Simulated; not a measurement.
# Be3Co3, PBE: a self-consistent calculation at fixed positions

Program: an electronic-structure code (development build), plane waves with its own PAW datasets. The cell is a slab in vacuum. It was generated, and needn't be a real material.

## Input

Lengths are in Å, energies in eV and positions fractional. Keys for the starting density, mixing and convergence are left out.

```yaml
crystal:
  lattice:
    - [3.760764, 0.0, 0.0]
    - [0.006174, 2.649159, 0.0]
    - [0.0, 0.0, 16.965385]
  atoms:
    - { symbol: Be, position: [0.213224, 0.933771, 0.042293] }
    - { symbol: Be, position: [0.761408, 0.046625, 0.168366] }
    - { symbol: Be, position: [0.23414, 0.908292, 0.279503] }
    - { symbol: Co, position: [0.714741, 0.489999, 0.0588] }
    - { symbol: Co, position: [0.261676, 0.484966, 0.164359] }
    - { symbol: Co, position: [0.80065, 0.481207, 0.280303] }
kpoints:
  mp_grid: { grid: [5, 7, 1], shift: [0.0, 0.0, 0.0] }
magnetization:
  spin_polarized: false
scf:
  occupations: { method: fermi_dirac }
  lower_state_search: "off"
hamiltonian:
  pseudopotentials: { kind: paw }
  xc: pbe
basis:
  ecutwfc: 420
```

## Result

- Free energy: -15654.3885 eV per cell, -2609.0647 eV per atom (its zero depends on the PAW datasets)
- Energy extrapolated to zero smearing: -15654.2373 eV per cell
- Valence electrons: 57
- k-points at the start of the run: 18
- Spin: not polarised

Electrons near each atom are the smooth valence density's integral over a sphere (radii in Å: Be 1.31, Co 1.39). The spheres may overlap, only waves up to 11 Å⁻¹ are summed, and the values aren't ionic charges.

| Atom | Electrons |
|---|---|
| Be 1 | 1.93 |
| Be 2 | 2.40 |
| Be 3 | 2.24 |
| Co 4 | 16.75 |
| Co 5 | 16.93 |
| Co 6 | 16.75 |

Long-wave Fourier components of the smooth valence density, as its integral over the cell times exp(-iG·r), in electrons:

| h k l | d, Å | Re | Im |
|---|---|---|---|
| 0 0 1 | 16.965 | 23.6 | -41.1 |
| 0 0 2 | 8.483 | -11.8 | -21.0 |
| 0 0 3 | 5.655 | 0.01 | -1.26 |
| 0 0 4 | 4.241 | 4.68 | -13.0 |
| 1 0 0 | 3.761 | 0.71 | 12.0 |
| 1 0 1 | 3.672 | 1.60 | 0.30 |
| 1 0 -1 | 3.672 | -9.55 | 5.39 |
| 1 0 2 | 3.438 | -12.7 | 8.21 |
| 1 0 -2 | 3.438 | 1.43 | -0.46 |
| 0 0 5 | 3.393 | -8.80 | -9.31 |
| 1 0 3 | 3.131 | 2.44 | 29.5 |
| 1 0 -3 | 3.131 | 1.54 | 17.6 |
| 0 0 6 | 2.828 | -0.34 | 2.34 |
| 1 0 4 | 2.814 | 31.9 | 14.5 |

This state isn't known to be the ground state.
